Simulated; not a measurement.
# H4Cl4O6Mo2, r2SCAN: a self-consistent calculation at fixed positions

Program: an electronic-structure code (development build), plane waves with its own PAW datasets. The cell matches entry 1539082 of the Crystallography Open Database, at 1.024 times its volume per atom.

## Input

Lengths are in Å, energies in eV and positions fractional. Keys for the starting density, mixing and convergence are left out.

```yaml
crystal:
  lattice:
    - [9.30243684, 0.0, 0.0]
    - [0.0, 3.92052864, 0.0]
    - [0.0, 0.0, 6.96725308]
  atoms:
    - { symbol: H, position: [0.09, 0.24, 0.09] }
    - { symbol: H, position: [0.41, 0.76, 0.59] }
    - { symbol: H, position: [0.91, 0.24, 0.09] }
    - { symbol: H, position: [0.59, 0.76, 0.59] }
    - { symbol: Cl, position: [0.2487, 0.2325, 0.1954] }
    - { symbol: Cl, position: [0.2513, 0.7675, 0.6954] }
    - { symbol: Cl, position: [0.7513, 0.2325, 0.1954] }
    - { symbol: Cl, position: [0.7487, 0.7675, 0.6954] }
    - { symbol: O, position: [0.0, 0.748, 0.213] }
    - { symbol: O, position: [0.5, 0.252, 0.713] }
    - { symbol: O, position: [0.0, 0.274, 0.49] }
    - { symbol: O, position: [0.5, 0.726, 0.99] }
    - { symbol: O, position: [0.0, 0.256, 0.919] }
    - { symbol: O, position: [0.5, 0.744, 0.419] }
    - { symbol: Mo, position: [0.0, 0.3215, 0.25] }
    - { symbol: Mo, position: [0.5, 0.6785, 0.75] }
kpoints:
  mp_grid: { grid: [2, 5, 3], shift: [0.0, 0.5, 0.0] }
magnetization:
  spin_polarized: false
scf:
  occupations: { method: fermi_dirac }
  lower_state_search: "off"
hamiltonian:
  pseudopotentials: { kind: paw }
  xc: r2scan
basis:
  ecutwfc: 500
```

## Result

- Free energy: -17731.1632 eV per cell, -1108.1977 eV per atom (its zero depends on the PAW datasets)
- Energy extrapolated to zero smearing: -17731.1576 eV per cell
- Valence electrons: 96
- k-points at the start of the run: 12
- Spin: not polarised

Electrons near each atom are the smooth valence density's integral over a sphere (radii in Å: H 0.66, Cl 1.28, O 0.95, Mo 1.40). The spheres may overlap, only waves up to 11 Å⁻¹ are summed, and the values aren't ionic charges.

| Atom | Electrons |
|---|---|
| H 1 | 0.86 |
| H 2 | 0.86 |
| H 3 | 0.86 |
| H 4 | 0.86 |
| Cl 5 | 6.22 |
| Cl 6 | 6.22 |
| Cl 7 | 6.22 |
| Cl 8 | 6.22 |
| O 9 | 5.81 |
| O 10 | 5.81 |
| O 11 | 5.69 |
| O 12 | 5.69 |
| O 13 | 5.40 |
| O 14 | 5.40 |
| Mo 15 | 14.65 |
| Mo 16 | 14.65 |

Long-wave Fourier components of the smooth valence density, as its integral over the cell times exp(-iG·r), in electrons:

| h k l | d, Å | Re | Im |
|---|---|---|---|
| 1 0 1 | 5.577 | 3.75 | -30.0 |
| 1 0 -1 | 5.577 | 3.75 | 30.0 |
| 2 0 0 | 4.651 | 33.1 | 0.00 |
| 0 1 0 | 3.921 | -8.05 | 0.00 |
| 1 1 0 | 3.613 | 0.00 | -28.0 |
| 1 -1 0 | 3.613 | 0.00 | 28.0 |
| 0 0 2 | 3.484 | -22.7 | -7.71 |
| 0 1 1 | 3.417 | -18.5 | -4.24 |
| 0 1 -1 | 3.417 | 18.5 | -4.24 |
| 1 1 1 | 3.207 | 1.13 | 7.02 |
| 1 1 -1 | 3.207 | 1.13 | -7.02 |
| 1 -1 1 | 3.207 | 1.13 | 7.02 |
| 1 -1 -1 | 3.207 | 1.13 | -7.02 |
| 2 1 0 | 2.998 | -9.85 | 0.00 |

This state isn't known to be the ground state.
